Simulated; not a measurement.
# F6Cr2K2, r2SCAN +U: a self-consistent calculation at fixed positions

Program: an electronic-structure code (development build), plane waves with its own PAW datasets. The cell is a slab in vacuum. It was generated, and needn't be a real material.

## Input

Lengths are in Å, energies in eV and positions fractional. Keys for the starting density, mixing and convergence are left out.

```yaml
crystal:
  lattice:
    - [5.805572, 0.0, 0.0]
    - [-0.213294, -5.873787, 0.0]
    - [0.0, 0.0, 19.6379674]
  atoms:
    - { symbol: F, position: [0.08777, 0.082639, 0.4335585] }
    - { symbol: F, position: [0.675645, 0.657286, 0.44517571] }
    - { symbol: F, position: [0.846657, 0.352569, 0.55315621] }
    - { symbol: F, position: [0.329077, 0.868939, 0.5485218] }
    - { symbol: F, position: [0.36321, 0.393797, 0.53863045] }
    - { symbol: F, position: [0.847546, 0.881507, 0.56301135] }
    - { symbol: Cr, position: [0.574158, 0.643739, 0.55627201] }
    - { symbol: K, position: [0.588691, 0.164749, 0.43283502] }
    - { symbol: K, position: [0.110604, 0.647632, 0.4427857] }
    - { symbol: Cr, position: [0.073854, 0.155441, 0.56716498] }
kpoints:
  mp_grid: { grid: [3, 3, 1], shift: [0.0, 0.5, 0.0] }
magnetization:
  spin_polarized: false
scf:
  occupations: { method: fermi_dirac }
  lower_state_search: "off"
hamiltonian:
  pseudopotentials: { kind: paw }
  xc: r2scan
  hubbard:
    projectors: all-electron-ortho-atomic
    sites: [{ species: Cr, l: d, u_eff: 6.76 }]
efield:
  axis: 3
  dipole_correction: true
basis:
  ecutwfc: 500
```

## Result

- Free energy: -14706.2656 eV per cell, -1470.6266 eV per atom (its zero depends on the PAW datasets)
- Energy extrapolated to zero smearing: -14706.2656 eV per cell
- Valence electrons: 88
- k-points at the start of the run: 5
- Spin: not polarised

Electrons near each atom are the smooth valence density's integral over a sphere (radii in Å: F 0.96, Cr 1.40, K 1.40). The spheres may overlap, only waves up to 11 Å⁻¹ are summed, and the values aren't ionic charges.

| Atom | Electrons |
|---|---|
| F 1 | 6.68 |
| F 2 | 6.70 |
| F 3 | 6.79 |
| F 4 | 6.74 |
| F 5 | 6.77 |
| F 6 | 6.75 |
| Cr 7 | 13.11 |
| K 8 | 7.78 |
| K 9 | 7.83 |
| Cr 10 | 13.12 |

Eigenvalues of the Hubbard occupation matrices (for one spin):

- Cr 7 3d: 0.04 0.05 0.11 0.99 0.99
- Cr 10 3d: 0.04 0.04 0.11 0.98 0.99

Long-wave Fourier components of the smooth valence density, as its integral over the cell times exp(-iG·r), in electrons:

| h k l | d, Å | Re | Im |
|---|---|---|---|
| 0 0 1 | 19.638 | -81.4 | 7.25 |
| 0 0 2 | 9.819 | 63.0 | -13.5 |
| 0 0 3 | 6.546 | -37.0 | 18.1 |
| 0 1 0 | 5.874 | 1.09 | 1.43 |
| 1 0 0 | 5.802 | 2.37 | 1.76 |
| 0 1 1 | 5.628 | -0.08 | -1.93 |
| 0 1 -1 | 5.628 | -0.71 | -1.39 |
| 1 0 1 | 5.564 | -1.78 | -0.87 |
| 1 0 -1 | 5.564 | -1.60 | -2.09 |
| 0 1 2 | 5.041 | -2.16 | 2.76 |
| 0 1 -2 | 5.041 | -0.76 | 1.66 |
| 1 0 2 | 4.995 | -0.07 | -0.06 |
| 1 0 -2 | 4.995 | -0.23 | 1.47 |
| 0 0 4 | 4.910 | 8.59 | -20.4 |

A later search on this cell and these settings reached a state 10 meV per atom lower, so the state above isn't the ground state.
